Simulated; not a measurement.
# K2SnCl6, PBEsol with spin-orbit coupling: a self-consistent calculation at fixed positions

Program: an electronic-structure code (development build), plane waves with its own PAW datasets. The cell is a known structure type with other elements put in, then strained and with its atoms displaced. It was generated, and needn't be a real material.

## Input

Lengths are in Å, energies in eV and positions fractional. Keys for the starting density, mixing and convergence are left out.

```yaml
crystal:
  lattice:
    - [-0.07547, 4.979487, 5.057862]
    - [4.941177, -0.04172, 5.024112]
    - [5.027764, 5.032324, -0.128307]
  atoms:
    - { symbol: K, position: [0.261769, 0.259444, 0.233535] }
    - { symbol: K, position: [0.765593, 0.754831, 0.726968] }
    - { symbol: Sn, position: [0.972049, 0.01544, 0.002437] }
    - { symbol: Cl, position: [0.705883, 0.294993, 0.246678] }
    - { symbol: Cl, position: [0.226494, 0.734051, 0.200782] }
    - { symbol: Cl, position: [0.275709, 0.74717, 0.738056] }
    - { symbol: Cl, position: [0.75455, 0.301323, 0.728554] }
    - { symbol: Cl, position: [0.24795, 0.253286, 0.798794] }
    - { symbol: Cl, position: [0.73797, 0.777295, 0.239535] }
kpoints:
  mp_grid: { grid: [3, 3, 3], shift: [0.5, 0.5, 0.0] }
magnetization:
  noncollinear: true
  spin_orbit: true
scf:
  occupations: { method: fermi_dirac }
hamiltonian:
  pseudopotentials: { kind: paw_fr }
  xc: pbesol
basis:
  ecutwfc: 420
```

## Result

- Free energy: -15361.1003 eV per cell, -1706.7889 eV per atom (its zero depends on the PAW datasets)
- Energy extrapolated to zero smearing: -15361.1002 eV per cell
- Valence electrons: 74
- k-points at the start of the run: 14
- Spin: spinor wavefunctions, with every site's spin moment under 0.01 μB

Electrons near each atom are the smooth valence density's integral over a sphere (radii in Å: K 1.40, Sn 1.40, Cl 1.28). The spheres may overlap, only waves up to 11 Å⁻¹ are summed, and the values aren't ionic charges.

| Atom | Electrons |
|---|---|
| K 1 | 7.79 |
| K 2 | 7.78 |
| Sn 3 | 12.18 |
| Cl 4 | 6.14 |
| Cl 5 | 6.25 |
| Cl 6 | 6.14 |
| Cl 7 | 6.15 |
| Cl 8 | 6.15 |
| Cl 9 | 6.20 |

Long-wave Fourier components of the smooth valence density, as its integral over the cell times exp(-iG·r), in electrons:

| h k l | d, Å | Re | Im |
|---|---|---|---|
| 0 0 1 | 5.934 | 14.2 | -0.20 |
| 1 0 0 | 5.853 | 9.69 | 1.79 |
| 0 1 0 | 5.801 | 7.98 | -0.72 |
| 1 1 1 | 5.738 | 15.0 | 1.71 |
| 1 1 0 | 5.103 | 7.71 | 1.89 |
| 1 0 1 | 5.026 | 8.12 | -1.47 |
| 0 1 1 | 5.020 | 7.30 | -2.63 |
| 1 0 -1 | 3.637 | 11.9 | -3.59 |
| 0 1 -1 | 3.615 | 12.4 | -1.62 |
| 1 1 2 | 3.555 | 12.6 | -3.65 |
| 1 -1 0 | 3.549 | 12.2 | 0.17 |
| 2 1 1 | 3.548 | 12.7 | 0.74 |
| 1 2 1 | 3.523 | 10.8 | 3.16 |
| 1 1 -1 | 3.112 | 4.46 | 1.06 |

This state isn't known to be the ground state.
